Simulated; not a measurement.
# Bi2O9PbNb2, a composed functional: a self-consistent calculation at fixed positions

Program: an electronic-structure code (development build), plane waves with its own PAW datasets. The cell is disordered. It was generated, and needn't be a real material.

## Input

Lengths are in Å, energies in eV and positions fractional. Keys for the starting density, mixing and convergence are left out.

```yaml
crystal:
  lattice:
    - [7.06534, 0.437606, -0.532168]
    - [0.001473, 5.884309, 0.489494]
    - [0.682007, 0.235889, 4.735852]
  atoms:
    - { symbol: Bi, position: [0.71577, 0.530499, 0.910874] }
    - { symbol: Bi, position: [0.946856, 0.975656, 0.907822] }
    - { symbol: O, position: [0.395559, 0.481951, 0.121311] }
    - { symbol: O, position: [0.530781, 0.670166, 0.286838] }
    - { symbol: Pb, position: [0.121837, 0.388627, 0.918618] }
    - { symbol: O, position: [0.955626, 0.626759, 0.566666] }
    - { symbol: O, position: [0.321067, 0.2225, 0.365168] }
    - { symbol: Nb, position: [0.270871, 0.813317, 0.567236] }
    - { symbol: Nb, position: [0.495639, 0.112245, 0.922811] }
    - { symbol: O, position: [0.715723, 0.837146, 0.191852] }
    - { symbol: O, position: [0.293405, 0.782785, 0.071431] }
    - { symbol: O, position: [0.600635, 0.957452, 0.479916] }
    - { symbol: O, position: [0.450953, 0.430038, 0.52682] }
    - { symbol: O, position: [0.073073, 0.660319, 0.227819] }
kpoints:
  mp_grid: { grid: [3, 3, 4], shift: [0.5, 0.0, 0.0] }
magnetization:
  spin_polarized: false
scf:
  occupations: { method: fermi_dirac }
  lower_state_search: "off"
hamiltonian:
  pseudopotentials: { kind: paw }
  xc: { exchange: { slater: 0.71, rpw86: 0.29 }, correlation: lda }
basis:
  ecutwfc: 420
```

## Result

- Free energy: -50234.6420 eV per cell, -3588.1887 eV per atom (its zero depends on the PAW datasets)
- Energy extrapolated to zero smearing: -50234.4862 eV per cell
- Valence electrons: 124
- k-points at the start of the run: 19
- Spin: not polarised

Electrons near each atom are the smooth valence density's integral over a sphere (radii in Å: Bi 1.40, O 0.95, Pb 1.40, Nb 1.40). The spheres may overlap, only waves up to 11 Å⁻¹ are summed, and the values aren't ionic charges.

| Atom | Electrons |
|---|---|
| Bi 1 | 12.80 |
| Bi 2 | 12.90 |
| O 3 | 5.49 |
| O 4 | 5.50 |
| Pb 5 | 12.17 |
| O 6 | 5.50 |
| O 7 | 5.40 |
| Nb 8 | 10.93 |
| Nb 9 | 10.91 |
| O 10 | 5.56 |
| O 11 | 5.51 |
| O 12 | 5.42 |
| O 13 | 5.41 |
| O 14 | 5.49 |

Long-wave Fourier components of the smooth valence density, as its integral over the cell times exp(-iG·r), in electrons:

| h k l | d, Å | Re | Im |
|---|---|---|---|
| 1 0 0 | 7.073 | -9.07 | -9.65 |
| 0 1 0 | 5.847 | -6.15 | 16.2 |
| 0 0 1 | 4.739 | 18.7 | 2.87 |
| 1 1 0 | 4.614 | -5.85 | 8.74 |
| 1 -1 0 | 4.407 | 3.55 | -2.90 |
| 1 0 1 | 4.059 | 4.22 | 18.8 |
| 0 1 1 | 3.936 | 6.99 | -5.45 |
| 1 0 -1 | 3.826 | 12.7 | -3.14 |
| 1 1 1 | 3.570 | 4.52 | 1.29 |
| 2 0 0 | 3.537 | 5.81 | -0.40 |
| 0 1 -1 | 3.471 | -11.9 | -10.5 |
| 1 -1 -1 | 3.322 | -1.00 | 8.38 |
| 1 -1 1 | 3.140 | 15.1 | -1.10 |
| 1 1 -1 | 3.093 | -3.21 | -3.34 |

This state isn't known to be the ground state.
